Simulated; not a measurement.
# PdTl2ZnCl5, r2SCAN: a self-consistent calculation at fixed positions

Program: an electronic-structure code (development build), plane waves with its own PAW datasets. The cell is a crystal's, with a point defect. It was generated, and needn't be a real material.

## Input

Lengths are in Å, energies in eV and positions fractional. Keys for the starting density, mixing and convergence are left out.

```yaml
crystal:
  lattice:
    - [-0.006769, 4.833863, 4.846033]
    - [4.886924, -0.030612, 4.869876]
    - [4.864515, 4.835297, -0.008203]
  atoms:
    - { symbol: Pd, position: [0.997025, 0.005867, 0.997748] }
    - { symbol: Tl, position: [0.249577, 0.249847, 0.254103] }
    - { symbol: Tl, position: [0.762479, 0.745792, 0.74696] }
    - { symbol: Zn, position: [0.761233, 0.23267, 0.229817] }
    - { symbol: Cl, position: [0.23691, 0.768289, 0.231706] }
    - { symbol: Cl, position: [0.220264, 0.76811, 0.766536] }
    - { symbol: Cl, position: [0.766072, 0.234124, 0.76561] }
    - { symbol: Cl, position: [0.226351, 0.24401, 0.761613] }
    - { symbol: Cl, position: [0.761777, 0.756239, 0.247646] }
kpoints:
  mp_grid: { grid: [3, 3, 3], shift: [0.5, 0.0, 0.0] }
magnetization:
  spin_polarized: false
scf:
  occupations: { method: fermi_dirac, width: 0.0798 }
  lower_state_search: "off"
hamiltonian:
  pseudopotentials: { kind: paw }
  xc: r2scan
basis:
  ecutwfc: 500
```

## Result

- Free energy: -38652.0746 eV per cell, -4294.6750 eV per atom (its zero depends on the PAW datasets)
- Energy extrapolated to zero smearing: -38652.0369 eV per cell
- Valence electrons: 91
- k-points at the start of the run: 14
- Spin: not polarised

Electrons near each atom are the smooth valence density's integral over a sphere (radii in Å: Pd 1.40, Tl 1.40, Zn 1.40, Cl 1.28). The spheres may overlap, only waves up to 11 Å⁻¹ are summed, and the values aren't ionic charges.

| Atom | Electrons |
|---|---|
| Pd 1 | 17.78 |
| Tl 2 | 11.09 |
| Tl 3 | 11.09 |
| Zn 4 | 11.08 |
| Cl 5 | 6.23 |
| Cl 6 | 6.27 |
| Cl 7 | 6.26 |
| Cl 8 | 6.25 |
| Cl 9 | 6.21 |

Long-wave Fourier components of the smooth valence density, as its integral over the cell times exp(-iG·r), in electrons:

| h k l | d, Å | Re | Im |
|---|---|---|---|
| 0 1 0 | 5.646 | 18.8 | -5.20 |
| 0 0 1 | 5.611 | 18.8 | -4.41 |
| 1 0 0 | 5.609 | 20.6 | 5.04 |
| 1 1 1 | 5.598 | 19.6 | -4.58 |
| 0 1 1 | 4.879 | 1.76 | -2.19 |
| 1 1 0 | 4.862 | 10.9 | 0.41 |
| 1 0 1 | 4.850 | 11.0 | 2.41 |
| 1 -1 0 | 3.450 | 15.6 | 0.72 |
| 1 2 1 | 3.449 | 15.6 | -2.89 |
| 0 1 -1 | 3.445 | 25.1 | -0.69 |
| 1 0 -1 | 3.438 | 15.6 | -0.48 |
| 1 1 2 | 3.429 | 15.6 | -2.68 |
| 2 1 1 | 3.422 | 25.1 | 0.44 |
| 0 2 1 | 2.949 | 8.93 | 3.76 |

This state isn't known to be the ground state.
